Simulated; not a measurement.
# In6B2, PBE: a self-consistent calculation at fixed positions

Program: an electronic-structure code (development build), plane waves with its own PAW datasets. The cell is a known structure type with other elements put in, then strained and with its atoms displaced. It was generated, and needn't be a real material.

## Input

Lengths are in Å, energies in eV and positions fractional. Keys for the starting density, mixing and convergence are left out.

```yaml
crystal:
  lattice:
    - [5.26888, -0.023247, 0.090569]
    - [-0.023247, 5.476754, 0.100009]
    - [0.090569, 0.100009, 5.401934]
  atoms:
    - { symbol: In, position: [0.2948, 0.010254, 0.464519] }
    - { symbol: In, position: [0.553263, 0.777122, 0.01444] }
    - { symbol: In, position: [0.758172, 0.010962, 0.508145] }
    - { symbol: In, position: [0.504826, 0.299909, 0.004082] }
    - { symbol: In, position: [0.017058, 0.465808, 0.749888] }
    - { symbol: In, position: [0.026461, 0.505296, 0.222615] }
    - { symbol: B, position: [0.014663, 0.01411, 0.975759] }
    - { symbol: B, position: [0.487137, 0.52326, 0.508921] }
kpoints:
  mp_grid: { grid: [4, 4, 4], shift: [0.5, 0.0, 0.0] }
magnetization:
  spin_polarized: false
scf:
  occupations: { method: fermi_dirac }
  lower_state_search: "off"
hamiltonian:
  pseudopotentials: { kind: paw }
  xc: pbe
basis:
  ecutwfc: 420
```

## Result

- Free energy: -33890.3615 eV per cell, -4236.2952 eV per atom (its zero depends on the PAW datasets)
- Energy extrapolated to zero smearing: -33890.3164 eV per cell
- Valence electrons: 84
- k-points at the start of the run: 32
- Spin: not polarised

Electrons near each atom are the smooth valence density's integral over a sphere (radii in Å: In 1.40, B 1.15). The spheres may overlap, only waves up to 11 Å⁻¹ are summed, and the values aren't ionic charges.

| Atom | Electrons |
|---|---|
| In 1 | 11.60 |
| In 2 | 11.55 |
| In 3 | 11.59 |
| In 4 | 11.57 |
| In 5 | 11.57 |
| In 6 | 11.56 |
| B 7 | 2.20 |
| B 8 | 2.20 |

Long-wave Fourier components of the smooth valence density, as its integral over the cell times exp(-iG·r), in electrons:

| h k l | d, Å | Re | Im |
|---|---|---|---|
| 0 1 0 | 5.474 | -1.27 | -2.85 |
| 0 0 1 | 5.397 | 2.03 | -2.41 |
| 1 0 0 | 5.266 | -2.02 | 0.92 |
| 0 1 1 | 3.916 | -14.5 | -0.27 |
| 1 0 1 | 3.835 | -13.0 | 4.38 |
| 1 -1 0 | 3.813 | -12.0 | 4.89 |
| 1 1 0 | 3.777 | -17.4 | 1.43 |
| 0 1 -1 | 3.774 | -19.6 | 2.45 |
| 1 0 -1 | 3.706 | -7.73 | 0.43 |
| 1 1 1 | 3.170 | -0.86 | 1.06 |
| 1 -1 -1 | 3.116 | 6.96 | -0.99 |
| 1 -1 1 | 3.113 | 0.90 | 0.37 |
| 1 1 -1 | 3.024 | -0.74 | -0.85 |
| 0 2 0 | 2.737 | 17.0 | 6.42 |

This state isn't known to be the ground state.
